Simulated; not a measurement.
# Ir6Sn5B2Ge, a composed functional: a self-consistent calculation at fixed positions

Program: an electronic-structure code (development build), plane waves with its own PAW datasets. The cell is a crystal's, with a point defect. It was generated, and needn't be a real material.

## Input

Lengths are in Å, energies in eV and positions fractional. Keys for the starting density, mixing and convergence are left out.

```yaml
crystal:
  lattice:
    - [7.018608, -0.018354, -0.133679]
    - [-3.525199, 5.960959, 0.031134]
    - [-0.113438, -0.034986, 5.967265]
  atoms:
    - { symbol: Ir, position: [0.256488, 0.013524, 0.211077] }
    - { symbol: Ir, position: [0.746176, 0.762077, 0.787287] }
    - { symbol: Ir, position: [0.962435, 0.223123, 0.259682] }
    - { symbol: Ir, position: [0.292996, 0.058003, 0.750329] }
    - { symbol: Ir, position: [0.748, 0.746803, 0.239903] }
    - { symbol: Ir, position: [0.006389, 0.272727, 0.725572] }
    - { symbol: Sn, position: [0.314533, 0.664871, 0.475968] }
    - { symbol: Sn, position: [0.702174, 0.342266, 0.502583] }
    - { symbol: Sn, position: [0.000353, 0.619853, 0.945855] }
    - { symbol: Sn, position: [0.593094, 0.963462, 0.035266] }
    - { symbol: Sn, position: [0.399214, 0.413339, 0.991149] }
    - { symbol: B, position: [0.008948, 0.983803, 0.045107] }
    - { symbol: B, position: [0.042831, 0.034308, 0.511943] }
    - { symbol: Ge, position: [0.353594, 0.651515, 0.122584] }
kpoints:
  mp_grid: { grid: [3, 3, 3], shift: [0.5, 0.5, 0.5] }
magnetization:
  spin_polarized: false
scf:
  occupations: { method: fermi_dirac, width: 0.1459 }
  lower_state_search: "off"
hamiltonian:
  pseudopotentials: { kind: paw }
  xc: { exchange: r2scan, correlation: pbesol }
basis:
  ecutwfc: 500
```

## Result

- Free energy: -106620.8847 eV per cell, -7615.7775 eV per atom (its zero depends on the PAW datasets)
- Energy extrapolated to zero smearing: -106620.6720 eV per cell
- Valence electrons: 192
- k-points at the start of the run: 14
- Spin: not polarised

Electrons near each atom are the smooth valence density's integral over a sphere (radii in Å: Ir 1.40, Sn 1.40, B 1.15, Ge 1.40). The spheres may overlap, only waves up to 11 Å⁻¹ are summed, and the values aren't ionic charges.

| Atom | Electrons |
|---|---|
| Ir 1 | 16.26 |
| Ir 2 | 16.09 |
| Ir 3 | 16.09 |
| Ir 4 | 15.99 |
| Ir 5 | 16.21 |
| Ir 6 | 15.97 |
| Sn 7 | 12.45 |
| Sn 8 | 12.11 |
| Sn 9 | 12.38 |
| Sn 10 | 12.95 |
| Sn 11 | 12.92 |
| B 12 | 3.38 |
| B 13 | 2.77 |
| Ge 14 | 14.94 |

Long-wave Fourier components of the smooth valence density, as its integral over the cell times exp(-iG·r), in electrons:

| h k l | d, Å | Re | Im |
|---|---|---|---|
| 1 -1 0 | 6.058 | 10.6 | 14.9 |
| 1 0 0 | 6.029 | 5.34 | -7.38 |
| 0 0 1 | 5.964 | 24.7 | -8.79 |
| 0 1 0 | 5.951 | 7.36 | 8.64 |
| 1 0 -1 | 4.324 | -5.47 | -13.6 |
| 1 -1 -1 | 4.308 | -1.45 | 1.15 |
| 0 1 -1 | 4.238 | -6.84 | 20.6 |
| 1 -1 1 | 4.194 | 22.4 | 5.47 |
| 0 1 1 | 4.188 | 13.6 | 13.5 |
| 1 0 1 | 4.160 | -10.2 | 0.35 |
| 2 -1 0 | 3.507 | -9.89 | 19.7 |
| 1 -2 0 | 3.462 | 5.00 | -28.1 |
| 1 1 0 | 3.445 | -8.63 | -26.1 |
| 2 -1 -1 | 3.075 | -18.4 | -9.47 |

This state isn't known to be the ground state.
